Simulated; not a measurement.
# Ga2Na2P3AsK4, a composed functional: a self-consistent calculation at fixed positions

Program: an electronic-structure code (development build), plane waves with its own PAW datasets. The cell is a crystal's, with a point defect. It was generated, and needn't be a real material.

## Input

Lengths are in Å, energies in eV and positions fractional. Keys for the starting density, mixing and convergence are left out.

```yaml
crystal:
  lattice:
    - [0.095622, -0.022528, 6.335032]
    - [6.726177, -0.115523, 0.098789]
    - [3.188714, 7.31225, -3.14362]
  atoms:
    - { symbol: Ga, position: [0.750571, 0.505451, 0.98949] }
    - { symbol: Ga, position: [0.245236, 0.501432, 0.001622] }
    - { symbol: Na, position: [0.250441, 0.995877, 0.003418] }
    - { symbol: Na, position: [0.75221, 0.992894, 0.001499] }
    - { symbol: P, position: [0.574125, 0.611598, 0.184649] }
    - { symbol: P, position: [0.397162, 0.391709, 0.815247] }
    - { symbol: As, position: [0.91527, 0.796901, 0.823803] }
    - { symbol: P, position: [0.108044, 0.200725, 0.184131] }
    - { symbol: K, position: [0.816151, 0.430272, 0.639238] }
    - { symbol: K, position: [0.176153, 0.592055, 0.355328] }
    - { symbol: K, position: [0.683214, 0.06527, 0.341171] }
    - { symbol: K, position: [0.310775, 0.921329, 0.64632] }
kpoints:
  mp_grid: { grid: [3, 3, 3], shift: [0.5, 0.0, 0.5] }
magnetization:
  spin_polarized: false
scf:
  occupations: { method: fermi_dirac }
  lower_state_search: "off"
hamiltonian:
  pseudopotentials: { kind: paw }
  xc:
    exchange: { pbe: { weight: 1.0, kappa: 1.18, mu: 0.1084 } }
    correlation: pbesol
total_charge: -1
basis:
  ecutwfc: 420
```

## Result

- Free energy: -23489.6357 eV per cell, -1957.4696 eV per atom (its zero depends on the PAW datasets)
- Energy extrapolated to zero smearing: -23489.5668 eV per cell
- Valence electrons: 111
- k-points at the start of the run: 14
- Spin: not polarised

Electrons near each atom are the smooth valence density's integral over a sphere (radii in Å: Ga 1.40, Na 1.40, P 1.39, As 1.40, K 1.40). The spheres may overlap, only waves up to 11 Å⁻¹ are summed, and the values aren't ionic charges.

| Atom | Electrons |
|---|---|
| Ga 1 | 12.07 |
| Ga 2 | 12.22 |
| Na 3 | 8.43 |
| Na 4 | 8.38 |
| P 5 | 4.44 |
| P 6 | 4.45 |
| As 7 | 14.20 |
| P 8 | 4.43 |
| K 9 | 7.86 |
| K 10 | 7.85 |
| K 11 | 7.86 |
| K 12 | 7.86 |

Long-wave Fourier components of the smooth valence density, as its integral over the cell times exp(-iG·r), in electrons:

| h k l | d, Å | Re | Im |
|---|---|---|---|
| 0 0 1 | 7.355 | 33.4 | 8.40 |
| 0 1 0 | 6.194 | -7.86 | 11.7 |
| 0 1 1 | 6.036 | -16.9 | 4.99 |
| 1 0 -1 | 5.830 | 8.39 | -5.89 |
| 1 0 0 | 5.804 | 8.92 | 3.73 |
| 1 1 0 | 4.679 | -1.13 | 9.18 |
| 1 -1 -1 | 4.543 | -3.45 | -8.44 |
| 0 1 -1 | 4.027 | 3.83 | 3.36 |
| 1 1 -1 | 4.000 | -4.77 | 6.51 |
| 0 1 2 | 3.898 | -15.8 | -3.24 |
| 1 1 1 | 3.898 | -0.10 | 2.85 |
| 1 -1 0 | 3.897 | -2.13 | -6.55 |
| 1 0 -2 | 3.889 | 2.07 | -9.37 |
| 1 0 1 | 3.865 | -1.09 | 9.25 |

This state isn't known to be the ground state.
